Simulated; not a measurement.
# Hg2Yb, HSE06: a self-consistent calculation at fixed positions

Program: an electronic-structure code (development build), plane waves with its own PAW datasets. The cell matches entry 1523875 of the Crystallography Open Database, at 0.964 times its volume per atom.

## Input

Lengths are in Å, energies in eV and positions fractional. Keys for the starting density, mixing and convergence are left out.

```yaml
crystal:
  lattice:
    - [4.83709192, 0.0, 0.0]
    - [-2.41854596, 4.18904411, 0.0]
    - [0.0, 0.0, 3.49147934]
  atoms:
    - { symbol: Hg, position: [0.3333, 0.6667, 0.46] }
    - { symbol: Hg, position: [0.6667, 0.3333, 0.54] }
    - { symbol: Yb, position: [0.0, 0.0, 0.0] }
kpoints:
  mp_grid: { grid: [3, 3, 3], shift: [0, 0, 0] }
magnetization:
  spin_polarized: false
scf:
  occupations: { method: fermi_dirac }
hamiltonian:
  pseudopotentials: { kind: paw }
  xc: hse06
basis:
  ecutwfc: 420
```

## Result

The hybrid ran on the mesh above. Its free energy and density were then corrected to a 4×4×5 mesh, by adding the change that a PBE run showed between the two meshes.

- Free energy: -41428.4359 eV per cell, -13809.4786 eV per atom (its zero depends on the PAW datasets)
- Valence electrons: 64
- k-points at the start of the run: 10
- Spin: not polarised

Electrons near each atom are the smooth valence density's integral over a sphere (radii in Å: Hg 1.40, Yb 1.40). The spheres may overlap, only waves up to 11 Å⁻¹ are summed, and the values aren't ionic charges.

| Atom | Electrons |
|---|---|
| Hg 1 | 18.71 |
| Hg 2 | 18.71 |
| Yb 3 | 22.09 |

Long-wave Fourier components of the smooth valence density, as the integral over the cell of the density times exp(-iG·r), in electrons:

| h k l | d, Å | Re | Im |
|---|---|---|---|
| 1 -1 0 | 4.189 | 3.77 | 0.00 |
| 1 0 0 | 4.189 | 3.78 | 0.00 |
| 0 1 0 | 4.189 | 3.78 | 0.00 |
| 0 0 1 | 3.491 | -9.23 | 0.00 |
| 1 -1 1 | 2.682 | 31.2 | 0.00 |
| 1 -1 -1 | 2.682 | 21.5 | 0.00 |
| 0 1 1 | 2.682 | 31.2 | 0.00 |
| 0 1 -1 | 2.682 | 21.5 | 0.00 |
| 1 0 1 | 2.682 | 21.5 | 0.00 |
| 1 0 -1 | 2.682 | 31.2 | 0.00 |
| 2 -1 0 | 2.418 | 34.3 | 0.00 |
| 1 -2 0 | 2.418 | 34.3 | 0.00 |
| 1 1 0 | 2.418 | 34.3 | 0.00 |
| 2 -2 0 | 2.095 | 4.35 | 0.00 |

This state isn't known to be the ground state.
